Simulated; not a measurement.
# BeAu, PBE: a self-consistent calculation at fixed positions

Program: an electronic-structure code (development build), plane waves with its own PAW datasets. The cell is a known structure type with other elements put in, then strained and with its atoms displaced. It was generated, and needn't be a real material.

## Input

Lengths are in Å, energies in eV and positions fractional. Keys for the starting density, mixing and convergence are left out.

```yaml
crystal:
  lattice:
    - [3.06661, 0.030441, 0.013873]
    - [0.030441, 3.051642, -0.041852]
    - [0.013873, -0.041852, 2.998264]
  atoms:
    - { symbol: Be, position: [0.99879, 0.987453, 0.995] }
    - { symbol: Au, position: [0.488543, 0.473847, 0.507017] }
kpoints:
  mp_grid: { grid: [6, 6, 6], shift: [0.5, 0.5, 0.5] }
magnetization:
  spin_polarized: false
scf:
  occupations: { method: gaussian, width: 0.0124 }
  lower_state_search: "off"
hamiltonian:
  pseudopotentials: { kind: paw }
  xc: pbe
basis:
  ecutwfc: 420
```

## Result

- Free energy: -13242.2864 eV per cell, -6621.1432 eV per atom (its zero depends on the PAW datasets)
- Energy extrapolated to zero smearing: -13242.2864 eV per cell
- Valence electrons: 21
- k-points at the start of the run: 108
- Spin: not polarised

Electrons near each atom are the smooth valence density's integral over a sphere (radii in Å: Be 1.31, Au 1.40). The spheres may overlap, only waves up to 11 Å⁻¹ are summed, and the values aren't ionic charges.

| Atom | Electrons |
|---|---|
| Be 1 | 1.70 |
| Au 2 | 17.90 |

Long-wave Fourier components of the smooth valence density, as its integral over the cell times exp(-iG·r), in electrons:

| h k l | d, Å | Re | Im |
|---|---|---|---|
| 1 0 0 | 3.066 | -11.3 | -0.86 |
| 0 1 0 | 3.050 | -11.2 | -1.91 |
| 0 0 1 | 2.997 | -11.2 | 0.54 |
| 1 1 0 | 2.184 | 7.91 | 1.89 |
| 0 1 -1 | 2.168 | 7.86 | 1.65 |
| 1 0 1 | 2.154 | 7.95 | 0.22 |
| 1 -1 0 | 2.141 | 7.83 | -0.72 |
| 1 0 -1 | 2.133 | 7.77 | 0.90 |
| 0 1 1 | 2.109 | 7.62 | 0.92 |
| 1 1 -1 | 1.776 | -5.46 | -1.57 |
| 1 -1 1 | 1.764 | -5.55 | 0.76 |
| 1 1 1 | 1.754 | -5.45 | -1.06 |
| 1 -1 -1 | 1.721 | -5.33 | 0.26 |
| 2 0 0 | 1.533 | 3.91 | 0.57 |

This state isn't known to be the ground state.
